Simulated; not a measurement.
# O6Cl2Cs2Na4, a composed functional: a self-consistent calculation at fixed positions

Program: an electronic-structure code (development build), plane waves with its own PAW datasets. The cell is a known structure type with other elements put in, then strained and with its atoms displaced. It was generated, and needn't be a real material.

## Input

Lengths are in Å, energies in eV and positions fractional. Keys for the starting density, mixing and convergence are left out.

```yaml
crystal:
  lattice:
    - [6.537561, 0.006522, 0.005522]
    - [0.006036, 6.130689, 0.049038]
    - [0.004938, 0.047381, 5.885969]
  atoms:
    - { symbol: O, position: [0.251921, 0.955648, 0.648725] }
    - { symbol: O, position: [0.247159, 0.543761, 0.650519] }
    - { symbol: O, position: [0.753161, 0.036503, 0.343599] }
    - { symbol: O, position: [0.75095, 0.450938, 0.357264] }
    - { symbol: Cl, position: [0.255198, 0.750453, 0.778453] }
    - { symbol: Cl, position: [0.747479, 0.249811, 0.216786] }
    - { symbol: O, position: [0.246676, 0.752149, 0.025895] }
    - { symbol: O, position: [0.754734, 0.251512, 0.975635] }
    - { symbol: Cs, position: [0.752122, 0.750646, 0.872695] }
    - { symbol: Cs, position: [0.249206, 0.244173, 0.132746] }
    - { symbol: Na, position: [0.479624, 0.755231, 0.358145] }
    - { symbol: Na, position: [0.017672, 0.746265, 0.360349] }
    - { symbol: Na, position: [0.981385, 0.247761, 0.642557] }
    - { symbol: Na, position: [0.517462, 0.255285, 0.650617] }
kpoints:
  mp_grid: { grid: [3, 3, 3], shift: [0.5, 0.0, 0.0] }
magnetization:
  spin_polarized: false
scf:
  occupations: { method: methfessel_paxton, width: 0.0926 }
  lower_state_search: "off"
hamiltonian:
  pseudopotentials: { kind: paw }
  xc: { exchange: r2scan, correlation: pbe }
basis:
  ecutwfc: 500
```

## Result

- Free energy: -22890.4505 eV per cell, -1635.0322 eV per atom (its zero depends on the PAW datasets)
- Energy extrapolated to zero smearing: -22890.4505 eV per cell
- Valence electrons: 104
- k-points at the start of the run: 14
- Spin: not polarised

Electrons near each atom are the smooth valence density's integral over a sphere (radii in Å: O 0.95, Cl 1.28, Cs 1.40, Na 1.40). The spheres may overlap, only waves up to 11 Å⁻¹ are summed, and the values aren't ionic charges.

| Atom | Electrons |
|---|---|
| O 1 | 6.03 |
| O 2 | 5.99 |
| O 3 | 5.98 |
| O 4 | 5.98 |
| Cl 5 | 9.74 |
| Cl 6 | 9.72 |
| O 7 | 6.04 |
| O 8 | 6.10 |
| Cs 9 | 6.73 |
| Cs 10 | 6.73 |
| Na 11 | 8.29 |
| Na 12 | 8.29 |
| Na 13 | 8.28 |
| Na 14 | 8.29 |

Long-wave Fourier components of the smooth valence density, as its integral over the cell times exp(-iG·r), in electrons:

| h k l | d, Å | Re | Im |
|---|---|---|---|
| 1 0 0 | 6.537 | 0.31 | -0.09 |
| 0 1 0 | 6.130 | 0.32 | 0.12 |
| 0 0 1 | 5.885 | -11.1 | 0.17 |
| 1 1 0 | 4.476 | 19.2 | -0.30 |
| 1 -1 0 | 4.467 | -19.5 | -0.12 |
| 1 0 1 | 4.378 | 14.7 | 0.04 |
| 1 0 -1 | 4.370 | -15.0 | 0.66 |
| 0 1 1 | 4.280 | 4.21 | -1.19 |
| 0 1 -1 | 4.212 | -3.41 | 0.25 |
| 1 1 1 | 3.585 | 0.86 | 0.81 |
| 1 -1 -1 | 3.577 | -0.95 | -0.35 |
| 1 1 -1 | 3.541 | 0.84 | -0.20 |
| 1 -1 1 | 3.540 | -0.35 | 0.24 |
| 2 0 0 | 3.269 | -15.4 | 0.78 |

This state isn't known to be the ground state.
